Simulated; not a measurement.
# Pd2Cr4O8, r2SCAN: a self-consistent calculation at fixed positions

Program: an electronic-structure code (development build), plane waves with its own PAW datasets. The cell is a slab in vacuum. It was generated, and needn't be a real material.

## Input

Lengths are in Å, energies in eV and positions fractional. Keys for the starting density, mixing and convergence are left out.

```yaml
crystal:
  lattice:
    - [6.227316, 0.0, 0.0]
    - [3.034849, 5.190597, 0.0]
    - [0.0, 0.0, 20.99248224]
  atoms:
    - { symbol: Pd, position: [0.280122, 0.3235, 0.50155781] }
    - { symbol: Pd, position: [0.971654, 0.944859, 0.44740796] }
    - { symbol: Cr, position: [0.792456, 0.779095, 0.59458575] }
    - { symbol: Cr, position: [0.806144, 0.253369, 0.59099839] }
    - { symbol: Cr, position: [0.300736, 0.76178, 0.59509314] }
    - { symbol: Cr, position: [0.619274, 0.633416, 0.47574372] }
    - { symbol: O, position: [0.497951, 0.476537, 0.53758756] }
    - { symbol: O, position: [0.786754, 0.335085, 0.41047287] }
    - { symbol: O, position: [0.909195, 0.496231, 0.53425814] }
    - { symbol: O, position: [0.96471, 0.9467, 0.54944928] }
    - { symbol: O, position: [0.483575, 0.919228, 0.53696563] }
    - { symbol: O, position: [0.788842, 0.771068, 0.41219613] }
    - { symbol: O, position: [0.301804, 0.297898, 0.40490686] }
    - { symbol: O, position: [0.339082, 0.773011, 0.4234164] }
kpoints:
  mp_grid: { grid: [4, 4, 1], shift: [0.5, 0.5, 0.0] }
magnetization:
  spin_polarized: false
scf:
  occupations: { method: fermi_dirac }
  lower_state_search: "off"
hamiltonian:
  pseudopotentials: { kind: paw }
  xc: r2scan
efield:
  axis: 3
  dipole_correction: true
basis:
  ecutwfc: 500
```

## Result

- Free energy: -32026.2921 eV per cell, -2287.5923 eV per atom (its zero depends on the PAW datasets)
- Energy extrapolated to zero smearing: -32025.8720 eV per cell
- Valence electrons: 140
- k-points at the start of the run: 8
- Spin: not polarised

Electrons near each atom are the smooth valence density's integral over a sphere (radii in Å: Pd 1.40, Cr 1.40, O 0.95). The spheres may overlap, only waves up to 11 Å⁻¹ are summed, and the values aren't ionic charges.

| Atom | Electrons |
|---|---|
| Pd 1 | 17.13 |
| Pd 2 | 17.11 |
| Cr 3 | 13.29 |
| Cr 4 | 13.46 |
| Cr 5 | 13.20 |
| Cr 6 | 14.00 |
| O 7 | 5.71 |
| O 8 | 5.35 |
| O 9 | 5.67 |
| O 10 | 5.71 |
| O 11 | 5.62 |
| O 12 | 5.38 |
| O 13 | 5.25 |
| O 14 | 5.48 |

Long-wave Fourier components of the smooth valence density, as its integral over the cell times exp(-iG·r), in electrons:

| h k l | d, Å | Re | Im |
|---|---|---|---|
| 0 0 1 | 20.992 | -126 | 8.59 |
| 0 0 2 | 10.496 | 90.1 | -13.0 |
| 0 0 3 | 6.997 | -44.2 | 11.4 |
| 1 0 0 | 5.376 | 3.87 | 11.6 |
| 1 1 0 | 5.304 | 11.8 | -3.27 |
| 0 0 4 | 5.248 | 2.81 | -5.22 |
| 1 0 1 | 5.208 | -7.00 | -9.77 |
| 1 0 -1 | 5.208 | 1.44 | -8.50 |
| 0 1 0 | 5.191 | -1.50 | 16.3 |
| 1 1 1 | 5.143 | -7.36 | 6.44 |
| 1 1 -1 | 5.143 | -11.5 | -0.85 |
| 0 1 1 | 5.039 | -2.45 | -13.8 |
| 0 1 -1 | 5.039 | 6.84 | -13.7 |
| 1 0 2 | 4.785 | 6.38 | 4.33 |

This state isn't known to be the ground state.
